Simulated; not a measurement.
# Sn4Gd4Ni4, r2SCAN: a self-consistent calculation at fixed positions

Program: an electronic-structure code (development build), plane waves with its own PAW datasets. The cell is a known structure type with other elements put in, then strained and with its atoms displaced. It was generated, and needn't be a real material.

## Input

Lengths are in Å, energies in eV and positions fractional. Keys for the starting density, mixing and convergence are left out.

```yaml
crystal:
  lattice:
    - [7.294941, 0.052899, 0.039582]
    - [0.032747, 4.502533, -0.00373]
    - [0.042022, -0.006397, 7.72182]
  atoms:
    - { symbol: Sn, position: [0.292571, 0.248874, 0.4114] }
    - { symbol: Sn, position: [0.189485, 0.733991, 0.918579] }
    - { symbol: Sn, position: [0.831717, 0.195048, 0.108605] }
    - { symbol: Sn, position: [0.681377, 0.739884, 0.602157] }
    - { symbol: Gd, position: [0.017875, 0.308199, 0.700331] }
    - { symbol: Gd, position: [0.535885, 0.764882, 0.205803] }
    - { symbol: Gd, position: [0.494225, 0.242439, 0.790131] }
    - { symbol: Gd, position: [0.987235, 0.75218, 0.305499] }
    - { symbol: Ni, position: [0.192446, 0.23555, 0.104307] }
    - { symbol: Ni, position: [0.28638, 0.738557, 0.593549] }
    - { symbol: Ni, position: [0.726519, 0.251246, 0.425843] }
    - { symbol: Ni, position: [0.785227, 0.750311, 0.910305] }
kpoints:
  mp_grid: { grid: [3, 4, 3], shift: [0.0, 0.0, 0.5] }
magnetization:
  spin_polarized: false
scf:
  occupations: { method: fermi_dirac }
  lower_state_search: standard
hamiltonian:
  pseudopotentials: { kind: paw }
  xc: r2scan
basis:
  ecutwfc: 500
```

## Result

- Free energy: -84894.9108 eV per cell, -7074.5759 eV per atom (its zero depends on the PAW datasets)
- Energy extrapolated to zero smearing: -84894.5944 eV per cell
- Valence electrons: 200
- k-points at the start of the run: 19
- Spin: not polarised

Electrons near each atom are the smooth valence density's integral over a sphere (radii in Å: Sn 1.40, Gd 1.40, Ni 1.38). The spheres may overlap, only waves up to 11 Å⁻¹ are summed, and the values aren't ionic charges.

| Atom | Electrons |
|---|---|
| Sn 1 | 12.48 |
| Sn 2 | 12.46 |
| Sn 3 | 12.56 |
| Sn 4 | 12.52 |
| Gd 5 | 15.88 |
| Gd 6 | 15.85 |
| Gd 7 | 15.86 |
| Gd 8 | 15.95 |
| Ni 9 | 17.64 |
| Ni 10 | 17.62 |
| Ni 11 | 17.63 |
| Ni 12 | 17.61 |

Long-wave Fourier components of the smooth valence density, as its integral over the cell times exp(-iG·r), in electrons:

| h k l | d, Å | Re | Im |
|---|---|---|---|
| 0 0 1 | 7.721 | -3.59 | -0.09 |
| 1 0 0 | 7.294 | 5.97 | 2.02 |
| 1 0 1 | 5.331 | 14.4 | -5.15 |
| 1 0 -1 | 5.274 | 6.33 | 6.23 |
| 0 1 0 | 4.502 | -0.62 | 1.46 |
| 0 1 -1 | 3.892 | 13.0 | 12.8 |
| 0 1 1 | 3.886 | -0.75 | -6.22 |
| 0 0 2 | 3.861 | -2.25 | -4.49 |
| 1 1 0 | 3.856 | -9.90 | -0.75 |
| 1 -1 0 | 3.807 | 2.24 | 8.05 |
| 2 0 0 | 3.647 | -31.5 | -7.26 |
| 1 1 1 | 3.456 | -22.2 | -1.01 |
| 1 1 -1 | 3.444 | -14.7 | 2.60 |
| 1 0 2 | 3.428 | -17.2 | 0.17 |

This state isn't known to be the ground state.
